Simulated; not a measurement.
# SIn2, r2SCAN: a self-consistent calculation at fixed positions

Program: an electronic-structure code (development build), plane waves with its own PAW datasets. The cell is a known structure type with other elements put in, at an estimated volume. It was generated, and needn't be a real material.

## Input

Lengths are in Å, energies in eV and positions fractional. Keys for the starting density, mixing and convergence are left out.

```yaml
crystal:
  lattice:
    - [4.415289, 0.0, 0.0]
    - [-2.207644, 3.823755, 0.0]
    - [0.0, 0.0, 4.361075]
  atoms:
    - { symbol: S, position: [0.0, 0.0, 0.0] }
    - { symbol: In, position: [0.3333, 0.6667, 0.5] }
    - { symbol: In, position: [0.6666, 0.3333, 0.5] }
kpoints:
  mp_grid: { grid: [5, 5, 4], shift: [0.0, 0.0, 0.5] }
magnetization:
  spin_polarized: false
scf:
  occupations: { method: fermi_dirac }
  lower_state_search: "off"
hamiltonian:
  pseudopotentials: { kind: paw }
  xc: r2scan
basis:
  ecutwfc: 500
```

## Result

- Free energy: -12128.3644 eV per cell, -4042.7881 eV per atom (its zero depends on the PAW datasets)
- Energy extrapolated to zero smearing: -12128.3512 eV per cell
- Valence electrons: 32
- k-points at the start of the run: 18
- Spin: not polarised

Electrons near each atom are the smooth valence density's integral over a sphere (radii in Å: S 1.32, In 1.40). The spheres may overlap, only waves up to 11 Å⁻¹ are summed, and the values aren't ionic charges.

| Atom | Electrons |
|---|---|
| S 1 | 5.09 |
| In 2 | 11.62 |
| In 3 | 11.62 |

Long-wave Fourier components of the smooth valence density, as its integral over the cell times exp(-iG·r), in electrons:

| h k l | d, Å | Re | Im |
|---|---|---|---|
| 0 0 1 | 4.361 | -15.3 | 0.00 |
| 0 1 0 | 3.824 | -5.29 | 0.00 |
| 1 -1 0 | 3.824 | -5.30 | 0.00 |
| 1 0 0 | 3.824 | -5.30 | 0.00 |
| 0 1 1 | 2.875 | 9.69 | 0.00 |
| 0 1 -1 | 2.875 | 9.69 | 0.00 |
| 1 0 1 | 2.875 | 9.69 | 0.00 |
| 1 0 -1 | 2.875 | 9.69 | 0.00 |
| 1 -1 1 | 2.875 | 9.69 | 0.00 |
| 1 -1 -1 | 2.875 | 9.69 | 0.00 |
| 1 -2 0 | 2.208 | 11.9 | 0.00 |
| 1 1 0 | 2.208 | 11.9 | 0.00 |
| 2 -1 0 | 2.208 | 11.9 | 0.01 |
| 0 0 2 | 2.180 | 12.0 | 0.00 |

This state isn't known to be the ground state.
